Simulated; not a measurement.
# PbS, a composed functional: a self-consistent calculation at fixed positions

Program: an electronic-structure code (development build), plane waves with its own PAW datasets. The cell matches entry 1539418 of the Crystallography Open Database, at 0.981 times its volume per atom.

## Input

Lengths are in Å, energies in eV and positions fractional. Keys for the starting density, mixing and convergence are left out.

```yaml
crystal:
  lattice:
    - [0.0, 2.978974, 2.978974]
    - [2.978974, 0.0, 2.978974]
    - [2.978974, 2.978974, 0.0]
  atoms:
    - { symbol: Pb, position: [0.0, 0.0, 0.0] }
    - { symbol: S, position: [0.5, 0.5, 0.5] }
kpoints:
  mp_grid: { grid: [3, 3, 3], shift: [0, 0, 0] }
magnetization:
  spin_polarized: false
scf:
  occupations: { method: fermi_dirac, width: 0.0631 }
hamiltonian:
  pseudopotentials: { kind: paw }
  xc:
    exchange: pbe
    correlation: pbe
    exx: { coeff: 0.483, omega: 0.279 }
basis:
  ecutwfc: 420
```

## Result

The hybrid ran on the mesh above. Its free energy and density were then corrected to a 5×5×5 mesh, by adding the change that a PBE run showed between the two meshes.

- Free energy: -12817.5723 eV per cell, -6408.7861 eV per atom (its zero depends on the PAW datasets)
- Valence electrons: 20
- k-points at the start of the run: 4
- Spin: not polarised

Electrons near each atom are the smooth valence density's integral over a sphere (radii in Å: Pb 1.40, S 1.32). The spheres may overlap, only waves up to 11 Å⁻¹ are summed, and the values aren't ionic charges.

| Atom | Electrons |
|---|---|
| Pb 1 | 11.80 |
| S 2 | 5.28 |

Long-wave Fourier components of the smooth valence density, as its integral over the cell times exp(-iG·r), in electrons:

| h k l | d, Å | Re | Im |
|---|---|---|---|
| 1 1 1 | 3.440 | 5.16 | 0.00 |
| 0 0 1 | 3.440 | 5.16 | 0.00 |
| 0 1 0 | 3.440 | 5.16 | 0.00 |
| 1 0 0 | 3.440 | 5.16 | 0.00 |
| 0 1 1 | 2.979 | 10.1 | 0.00 |
| 1 0 1 | 2.979 | 10.1 | 0.00 |
| 1 1 0 | 2.979 | 10.1 | 0.00 |
| 1 2 1 | 2.107 | 5.68 | 0.00 |
| 2 1 1 | 2.107 | 5.68 | 0.00 |
| 1 1 2 | 2.107 | 5.68 | 0.00 |
| 1 -1 0 | 2.107 | 5.68 | 0.00 |
| 0 1 -1 | 2.107 | 5.68 | 0.00 |
| 1 0 -1 | 2.107 | 5.68 | 0.00 |
| 0 2 1 | 1.796 | 3.20 | 0.00 |

This state isn't known to be the ground state.
